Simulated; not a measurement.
# Pt4Mg4Pr4, PBE: a self-consistent calculation at fixed positions

Program: an electronic-structure code (development build), plane waves with its own PAW datasets. The cell is a known structure type with other elements put in, then strained and with its atoms displaced. It was generated, and needn't be a real material.

## Input

Lengths are in Å, energies in eV and positions fractional. Keys for the starting density, mixing and convergence are left out.

```yaml
crystal:
  lattice:
    - [7.18537, -0.10697, 0.056039]
    - [-0.061663, 4.208858, -0.023735]
    - [0.067521, -0.049609, 8.670939]
  atoms:
    - { symbol: Pt, position: [0.269123, 0.248716, 0.384331] }
    - { symbol: Pt, position: [0.258141, 0.726833, 0.860104] }
    - { symbol: Pt, position: [0.749302, 0.237004, 0.122857] }
    - { symbol: Pt, position: [0.751476, 0.756708, 0.62712] }
    - { symbol: Mg, position: [0.131087, 0.237552, 0.050343] }
    - { symbol: Mg, position: [0.380574, 0.774602, 0.550424] }
    - { symbol: Mg, position: [0.639727, 0.288535, 0.425796] }
    - { symbol: Mg, position: [0.846729, 0.779873, 0.947973] }
    - { symbol: Pr, position: [0.057971, 0.269747, 0.677368] }
    - { symbol: Pr, position: [0.48111, 0.734169, 0.197733] }
    - { symbol: Pr, position: [0.535701, 0.236004, 0.817799] }
    - { symbol: Pr, position: [0.96235, 0.765635, 0.318754] }
kpoints:
  mp_grid: { grid: [3, 4, 2], shift: [0.5, 0.5, 0.5] }
magnetization:
  spin_polarized: false
scf:
  occupations: { method: fermi_dirac }
  lower_state_search: "off"
hamiltonian:
  pseudopotentials: { kind: paw }
  xc: pbe
basis:
  ecutwfc: 420
```

## Result

- Free energy: -85533.2715 eV per cell, -7127.7726 eV per atom (its zero depends on the PAW datasets)
- Energy extrapolated to zero smearing: -85532.3957 eV per cell
- Valence electrons: 164
- k-points at the start of the run: 12
- Spin: not polarised

Electrons near each atom are the smooth valence density's integral over a sphere (radii in Å: Pt 1.40, Mg 1.40, Pr 1.40). The spheres may overlap, only waves up to 11 Å⁻¹ are summed, and the values aren't ionic charges.

| Atom | Electrons |
|---|---|
| Pt 1 | 17.06 |
| Pt 2 | 17.03 |
| Pt 3 | 17.09 |
| Pt 4 | 16.99 |
| Mg 5 | 9.05 |
| Mg 6 | 9.23 |
| Mg 7 | 9.21 |
| Mg 8 | 9.16 |
| Pr 9 | 10.47 |
| Pr 10 | 10.51 |
| Pr 11 | 10.48 |
| Pr 12 | 10.46 |

Long-wave Fourier components of the smooth valence density, as its integral over the cell times exp(-iG·r), in electrons:

| h k l | d, Å | Re | Im |
|---|---|---|---|
| 0 0 1 | 8.670 | -2.46 | 0.36 |
| 1 0 0 | 7.182 | -4.53 | 1.57 |
| 1 0 1 | 5.573 | 11.3 | 4.55 |
| 1 0 -1 | 5.490 | 3.03 | 2.26 |
| 0 0 2 | 4.335 | 1.00 | 2.48 |
| 0 1 0 | 4.207 | 0.97 | -0.06 |
| 0 1 -1 | 3.802 | 22.6 | -1.07 |
| 0 1 1 | 3.769 | -19.1 | -2.23 |
| 1 0 2 | 3.737 | 32.8 | -3.50 |
| 1 0 -2 | 3.686 | -28.9 | 4.97 |
| 1 -1 0 | 3.678 | 4.38 | 3.04 |
| 2 0 0 | 3.591 | -29.6 | 1.21 |
| 1 1 0 | 3.585 | -1.16 | 2.01 |
| 1 -1 1 | 3.407 | -18.1 | 3.13 |

This state isn't known to be the ground state.
